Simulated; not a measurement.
# Mo2Au2, r2SCAN: a self-consistent calculation at fixed positions

Program: an electronic-structure code (development build), plane waves with its own PAW datasets. The cell is a known structure type with other elements put in, then strained and with its atoms displaced. It was generated, and needn't be a real material.

## Input

Lengths are in Å, energies in eV and positions fractional. Keys for the starting density, mixing and convergence are left out.

```yaml
crystal:
  lattice:
    - [5.303172, -0.254491, 0.045582]
    - [-0.224214, 4.469496, -0.061514]
    - [-0.434051, -0.020566, 3.132004]
  atoms:
    - { symbol: Mo, position: [0.246446, 0.27856, 0.548251] }
    - { symbol: Mo, position: [0.7613, 0.714099, 0.449361] }
    - { symbol: Au, position: [0.828513, 0.262243, 0.938199] }
    - { symbol: Au, position: [0.16707, 0.752958, 0.060178] }
kpoints:
  mp_grid: { grid: [4, 4, 6], shift: [0.5, 0.5, 0.0] }
magnetization:
  spin_polarized: false
scf:
  occupations: { method: fermi_dirac }
  lower_state_search: "off"
hamiltonian:
  pseudopotentials: { kind: paw }
  xc: r2scan
basis:
  ecutwfc: 500
```

## Result

- Free energy: -36258.0267 eV per cell, -9064.5067 eV per atom (its zero depends on the PAW datasets)
- Energy extrapolated to zero smearing: -36257.9491 eV per cell
- Valence electrons: 66
- k-points at the start of the run: 48
- Spin: not polarised

Electrons near each atom are the smooth valence density's integral over a sphere (radii in Å: Mo 1.40, Au 1.40). The spheres may overlap, only waves up to 11 Å⁻¹ are summed, and the values aren't ionic charges.

| Atom | Electrons |
|---|---|
| Mo 1 | 12.42 |
| Mo 2 | 12.48 |
| Au 3 | 18.15 |
| Au 4 | 18.15 |

Long-wave Fourier components of the smooth valence density, as its integral over the cell times exp(-iG·r), in electrons:

| h k l | d, Å | Re | Im |
|---|---|---|---|
| 1 0 0 | 5.239 | 16.6 | 0.19 |
| 0 1 0 | 4.452 | -5.10 | -0.05 |
| 1 -1 0 | 3.575 | -6.28 | -2.31 |
| 1 1 0 | 3.236 | 5.16 | -0.71 |
| 0 0 1 | 3.135 | 7.30 | 0.00 |
| 1 0 -1 | 2.859 | 12.3 | 0.32 |
| 2 0 0 | 2.619 | -23.8 | 0.34 |
| 0 1 -1 | 2.595 | -9.39 | 0.41 |
| 1 0 1 | 2.548 | 5.59 | -0.01 |
| 0 1 1 | 2.532 | 12.9 | -0.10 |
| 1 -1 -1 | 2.440 | -22.2 | -0.14 |
| 1 1 -1 | 2.373 | 22.1 | -0.52 |
| 2 -1 0 | 2.364 | -11.6 | -1.40 |
| 1 -1 1 | 2.281 | -27.8 | -0.71 |

This state isn't known to be the ground state.
